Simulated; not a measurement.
# As2I6, r2SCAN: a self-consistent calculation at fixed positions

Program: an electronic-structure code (development build), plane waves with its own PAW datasets. The cell matches entry 9008098 of the Crystallography Open Database, at 0.994 times its volume per atom.

## Input

Lengths are in Å, energies in eV and positions fractional. Keys for the starting density, mixing and convergence are left out.

```yaml
crystal:
  lattice:
    - [8.2521975, 0.0, 0.0]
    - [5.11623272, 6.47478653, 0.0]
    - [5.11646225, 2.47807433, 5.98162068]
  atoms:
    - { symbol: As, position: [0.1985, 0.1985, 0.1985] }
    - { symbol: As, position: [0.8015, 0.8015, 0.8015] }
    - { symbol: I, position: [0.4307, 0.067, 0.7489] }
    - { symbol: I, position: [0.7489, 0.4307, 0.067] }
    - { symbol: I, position: [0.067, 0.7489, 0.4307] }
    - { symbol: I, position: [0.5693, 0.933, 0.2511] }
    - { symbol: I, position: [0.2511, 0.5693, 0.933] }
    - { symbol: I, position: [0.933, 0.2511, 0.5693] }
kpoints:
  mp_grid: { grid: [3, 3, 3], shift: [0.0, 0.0, 0.0] }
magnetization:
  spin_polarized: false
scf:
  occupations: { method: fermi_dirac }
hamiltonian:
  pseudopotentials: { kind: paw }
  xc: r2scan
basis:
  ecutwfc: 500
```

## Result

- Free energy: -54898.8028 eV per cell, -6862.3504 eV per atom (its zero depends on the PAW datasets)
- Energy extrapolated to zero smearing: -54898.8028 eV per cell
- Valence electrons: 132
- k-points at the start of the run: 14
- Spin: not polarised

Electrons near each atom are the smooth valence density's integral over a sphere (radii in Å: As 1.40, I 1.40). The spheres may overlap, only waves up to 11 Å⁻¹ are summed, and the values aren't ionic charges.

| Atom | Electrons |
|---|---|
| As 1 | 13.90 |
| As 2 | 13.90 |
| I 3 | 15.08 |
| I 4 | 15.08 |
| I 5 | 15.08 |
| I 6 | 15.08 |
| I 7 | 15.08 |
| I 8 | 15.08 |

Long-wave Fourier components of the smooth valence density, as its integral over the cell times exp(-iG·r), in electrons:

| h k l | d, Å | Re | Im |
|---|---|---|---|
| 1 1 1 | 7.131 | -20.6 | 0.00 |
| 1 0 0 | 5.982 | 8.31 | 0.00 |
| 0 1 0 | 5.982 | 8.31 | 0.00 |
| 0 0 1 | 5.982 | 8.31 | 0.00 |
| 1 0 1 | 5.384 | -25.2 | 0.00 |
| 0 1 1 | 5.384 | -25.2 | 0.00 |
| 1 1 0 | 5.383 | -25.2 | 0.00 |
| 2 1 1 | 4.058 | 10.5 | 0.00 |
| 1 2 1 | 4.058 | 10.5 | 0.00 |
| 1 1 2 | 4.058 | 10.5 | 0.00 |
| 1 -1 0 | 3.597 | -12.4 | 0.00 |
| 0 1 -1 | 3.597 | -12.4 | 0.00 |
| 1 0 -1 | 3.597 | -12.4 | 0.00 |
| 2 2 2 | 3.565 | -60.9 | 0.00 |

This state isn't known to be the ground state.
